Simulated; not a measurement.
# AlS8Mo4, PBE +U: a self-consistent calculation at fixed positions

Program: an electronic-structure code (development build), plane waves with its own PAW datasets. The cell is a crystal's, with a point defect. It was generated, and needn't be a real material.

## Input

Lengths are in Å, energies in eV and positions fractional. Keys for the starting density, mixing and convergence are left out.

```yaml
crystal:
  lattice:
    - [-0.000757, 4.783808, 4.848262]
    - [4.838591, 0.001592, 4.845913]
    - [4.842126, 4.784995, -0.001943]
  atoms:
    - { symbol: Al, position: [0.020054, 0.99992, 0.957399] }
    - { symbol: S, position: [0.660008, 0.643238, 0.584008] }
    - { symbol: S, position: [0.090899, 0.60987, 0.654256] }
    - { symbol: S, position: [0.712366, 0.659916, 0.074081] }
    - { symbol: S, position: [0.672001, 0.115079, 0.640347] }
    - { symbol: S, position: [0.125398, 0.148188, 0.136272] }
    - { symbol: Mo, position: [0.602726, 0.090774, 0.161196], spin: 2.0 }
    - { symbol: S, position: [0.142295, 0.134995, 0.59301] }
    - { symbol: S, position: [0.168212, 0.630059, 0.077127] }
    - { symbol: S, position: [0.362797, 0.367825, 0.438359] }
    - { symbol: Mo, position: [0.792385, 0.402222, 0.428353], spin: 2.0 }
    - { symbol: Mo, position: [0.391406, 0.388887, 0.811603], spin: -2.0 }
    - { symbol: Mo, position: [0.362797, 0.832987, 0.408868], spin: -2.0 }
kpoints:
  mp_grid: { grid: [3, 3, 3], shift: [0.0, 0.5, 0.5] }
magnetization:
  spin_polarized: true
scf:
  occupations: { method: fermi_dirac }
hamiltonian:
  pseudopotentials: { kind: paw }
  xc: pbe
  hubbard:
    sites: [{ species: Mo, l: d, u_eff: 2.86 }]
    projectors: all-electron-ortho-atomic
basis:
  ecutwfc: 420
```

## Result

- Free energy: -27561.3208 eV per cell, -2120.1016 eV per atom (its zero depends on the PAW datasets)
- Energy extrapolated to zero smearing: -27561.2443 eV per cell
- Valence electrons: 107
- k-points at the start of the run: 14
- Spin: collinear
- Total spin moment of the cell: about 1.3 μB

Electrons near each atom are the smooth valence density's integral over a sphere (radii in Å: Al 1.40, S 1.32, Mo 1.40). The spheres may overlap, only waves up to 11 Å⁻¹ are summed, and the values aren't ionic charges. The spin moments are the program's own, from other spheres that don't overlap.

| Atom | Electrons | Spin moment, μB |
|---|---|---|
| Al 1 | 3.04 | -0.01 |
| S 2 | 5.97 | 0.02 |
| S 3 | 5.57 | 0.12 |
| S 4 | 5.35 | -0.03 |
| S 5 | 5.87 | 0.02 |
| S 6 | 5.46 | 0.03 |
| Mo 7 | 12.77 | 2.07 |
| S 8 | 5.73 | 0.03 |
| S 9 | 5.49 | 0.05 |
| S 10 | 5.42 | 0.01 |
| Mo 11 | 13.63 | -0.12 |
| Mo 12 | 13.16 | -0.22 |
| Mo 13 | 13.06 | -1.15 |

Long-wave Fourier components of the smooth valence density, as its integral over the cell times exp(-iG·r), in electrons:

| h k l | d, Å | Re | Im |
|---|---|---|---|
| 0 0 1 | 5.573 | -14.2 | -7.06 |
| 1 0 0 | 5.571 | -17.2 | -2.60 |
| 1 1 1 | 5.570 | -21.4 | 26.7 |
| 0 1 0 | 5.567 | -6.98 | -9.91 |
| 1 1 0 | 4.848 | 1.93 | 1.15 |
| 0 1 1 | 4.841 | 9.33 | -13.9 |
| 1 0 1 | 4.784 | 9.20 | 0.57 |
| 1 0 -1 | 3.427 | -5.85 | -3.44 |
| 1 2 1 | 3.424 | 11.6 | 1.59 |
| 2 1 1 | 3.405 | 0.54 | -8.48 |
| 0 1 -1 | 3.405 | 1.84 | 8.85 |
| 1 1 2 | 3.404 | 13.6 | -7.66 |
| 1 -1 0 | 3.402 | -8.18 | -3.02 |
| 1 1 -1 | 2.920 | 5.03 | 15.5 |

This state isn't known to be the ground state.
